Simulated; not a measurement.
# Se4HgIn2, PBE: a self-consistent calculation at fixed positions

Program: an electronic-structure code (development build), plane waves with its own PAW datasets. The cell is a crystal's, with a point defect. It was generated, and needn't be a real material.

## Input

Lengths are in Å, energies in eV and positions fractional. Keys for the starting density, mixing and convergence are left out.

```yaml
crystal:
  lattice:
    - [0.013608, 5.682079, -0.017567]
    - [5.711451, 0.013608, 0.018457]
    - [2.843637, 2.865825, -5.793865]
  atoms:
    - { symbol: Se, position: [0.329269, 0.434389, 0.740233] }
    - { symbol: Hg, position: [0.558791, 0.090105, 0.268918] }
    - { symbol: Se, position: [0.848449, 0.900646, 0.776039] }
    - { symbol: Se, position: [0.14478, 0.598102, 0.305333] }
    - { symbol: Se, position: [0.997312, 0.986581, 0.962817] }
    - { symbol: In, position: [0.790876, 0.237709, 0.51893] }
    - { symbol: In, position: [0.486785, 0.48228, 0.02497] }
kpoints:
  mp_grid: { grid: [4, 4, 3], shift: [0.0, 0.5, 0.5] }
magnetization:
  spin_polarized: false
scf:
  occupations: { method: fermi_dirac }
  lower_state_search: "off"
hamiltonian:
  pseudopotentials: { kind: paw }
  xc: pbe
basis:
  ecutwfc: 420
```

## Result

- Free energy: -46881.7469 eV per cell, -6697.3924 eV per atom (its zero depends on the PAW datasets)
- Energy extrapolated to zero smearing: -46881.7004 eV per cell
- Valence electrons: 110
- k-points at the start of the run: 24
- Spin: not polarised

Electrons near each atom are the smooth valence density's integral over a sphere (radii in Å: Se 1.40, Hg 1.40, In 1.40). The spheres may overlap, only waves up to 11 Å⁻¹ are summed, and the values aren't ionic charges.

| Atom | Electrons |
|---|---|
| Se 1 | 14.90 |
| Hg 2 | 18.69 |
| Se 3 | 15.76 |
| Se 4 | 15.16 |
| Se 5 | 15.37 |
| In 6 | 11.80 |
| In 7 | 11.77 |

Long-wave Fourier components of the smooth valence density, as the integral over the cell of the density times exp(-iG·r), in electrons:

| h k l | d, Å | Re | Im |
|---|---|---|---|
| 0 0 1 | 5.794 | 8.21 | 0.44 |
| 0 1 0 | 5.136 | 5.50 | -8.88 |
| 1 0 1 | 5.114 | -3.39 | 8.84 |
| 0 1 1 | 5.110 | 3.98 | 10.1 |
| 1 0 0 | 5.089 | 0.21 | 3.56 |
| 1 1 1 | 4.038 | 12.6 | 13.2 |
| 1 -1 0 | 4.018 | 8.02 | 14.4 |
| 1 -1 1 | 3.316 | 23.0 | 39.5 |
| 1 1 0 | 3.313 | 19.9 | 47.1 |
| 1 1 2 | 3.312 | 20.3 | -42.2 |
| 1 -1 -1 | 3.288 | 43.5 | -47.9 |
| 0 1 -1 | 3.209 | 8.93 | 7.42 |
| 1 0 2 | 3.204 | 12.2 | 21.8 |
| 0 1 2 | 3.190 | -6.62 | 0.57 |

This state isn't known to be the ground state.
